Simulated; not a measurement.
# Sb8Os8, RPBE: a self-consistent calculation at fixed positions

Program: an electronic-structure code (development build), plane waves with its own PAW datasets. The cell is a known structure type with other elements put in, at an estimated volume. It was generated, and needn't be a real material.

## Input

Lengths are in Å, energies in eV and positions fractional. Keys for the starting density, mixing and convergence are left out.

```yaml
crystal:
  lattice:
    - [6.18604, 0.0, 0.0]
    - [0.0, 5.998944, 0.0]
    - [1.416863, 0.0, 10.572397]
  atoms:
    - { symbol: Sb, position: [0.95524, 0.5969, 0.21589] }
    - { symbol: Sb, position: [0.54476, 0.0969, 0.28411] }
    - { symbol: Sb, position: [0.04476, 0.4031, 0.78411] }
    - { symbol: Sb, position: [0.45524, 0.9031, 0.71589] }
    - { symbol: Sb, position: [0.79998, 0.33027, 0.37083] }
    - { symbol: Sb, position: [0.70002, 0.83027, 0.12917] }
    - { symbol: Sb, position: [0.20002, 0.66973, 0.62917] }
    - { symbol: Sb, position: [0.29998, 0.16973, 0.87083] }
    - { symbol: Os, position: [0.11954, 0.09726, 0.16633] }
    - { symbol: Os, position: [0.38046, 0.59726, 0.33367] }
    - { symbol: Os, position: [0.88046, 0.90274, 0.83367] }
    - { symbol: Os, position: [0.61954, 0.40274, 0.66633] }
    - { symbol: Os, position: [0.71163, 0.3301, 0.02977] }
    - { symbol: Os, position: [0.78837, 0.8301, 0.47023] }
    - { symbol: Os, position: [0.28837, 0.6699, 0.97023] }
    - { symbol: Os, position: [0.21163, 0.1699, 0.52977] }
kpoints:
  mp_grid: { grid: [3, 3, 2], shift: [0.0, 0.5, 0.0] }
magnetization:
  spin_polarized: false
scf:
  occupations: { method: cold, width: 0.2905 }
  lower_state_search: "off"
hamiltonian:
  pseudopotentials: { kind: paw }
  xc: rpbe
basis:
  ecutwfc: 420
```

## Result

- Free energy: -143083.2624 eV per cell, -8942.7039 eV per atom (its zero depends on the PAW datasets)
- Energy extrapolated to zero smearing: -143083.3048 eV per cell
- Valence electrons: 248
- k-points at the start of the run: 8
- Spin: not polarised

Electrons near each atom are the smooth valence density's integral over a sphere (radii in Å: Sb 1.40, Os 1.40). The spheres may overlap, only waves up to 11 Å⁻¹ are summed, and the values aren't ionic charges.

| Atom | Electrons |
|---|---|
| Sb 1 | 13.40 |
| Sb 2 | 13.40 |
| Sb 3 | 13.40 |
| Sb 4 | 13.40 |
| Sb 5 | 13.37 |
| Sb 6 | 13.37 |
| Sb 7 | 13.37 |
| Sb 8 | 13.37 |
| Os 9 | 14.29 |
| Os 10 | 14.29 |
| Os 11 | 14.29 |
| Os 12 | 14.29 |
| Os 13 | 14.27 |
| Os 14 | 14.27 |
| Os 15 | 14.27 |
| Os 16 | 14.27 |

Long-wave Fourier components of the smooth valence density, as its integral over the cell times exp(-iG·r), in electrons:

| h k l | d, Å | Re | Im |
|---|---|---|---|
| 1 0 1 | 5.639 | 32.8 | 0.00 |
| 0 0 2 | 5.286 | -24.1 | 0.00 |
| 0 1 1 | 5.218 | 4.44 | 0.00 |
| 0 1 -1 | 5.218 | 4.44 | 0.00 |
| 1 0 -1 | 5.022 | -18.5 | 0.00 |
| 1 1 0 | 4.288 | -7.79 | 0.00 |
| 1 -1 0 | 4.288 | -7.79 | 0.00 |
| 1 1 1 | 4.109 | 3.11 | 0.00 |
| 1 -1 1 | 4.109 | -3.11 | 0.00 |
| 0 1 2 | 3.966 | 10.3 | 0.00 |
| 0 1 -2 | 3.966 | -10.3 | 0.00 |
| 1 1 -1 | 3.851 | 3.13 | 0.00 |
| 1 -1 -1 | 3.851 | -3.13 | 0.00 |
| 1 1 2 | 3.493 | 7.85 | 0.00 |

This state isn't known to be the ground state.
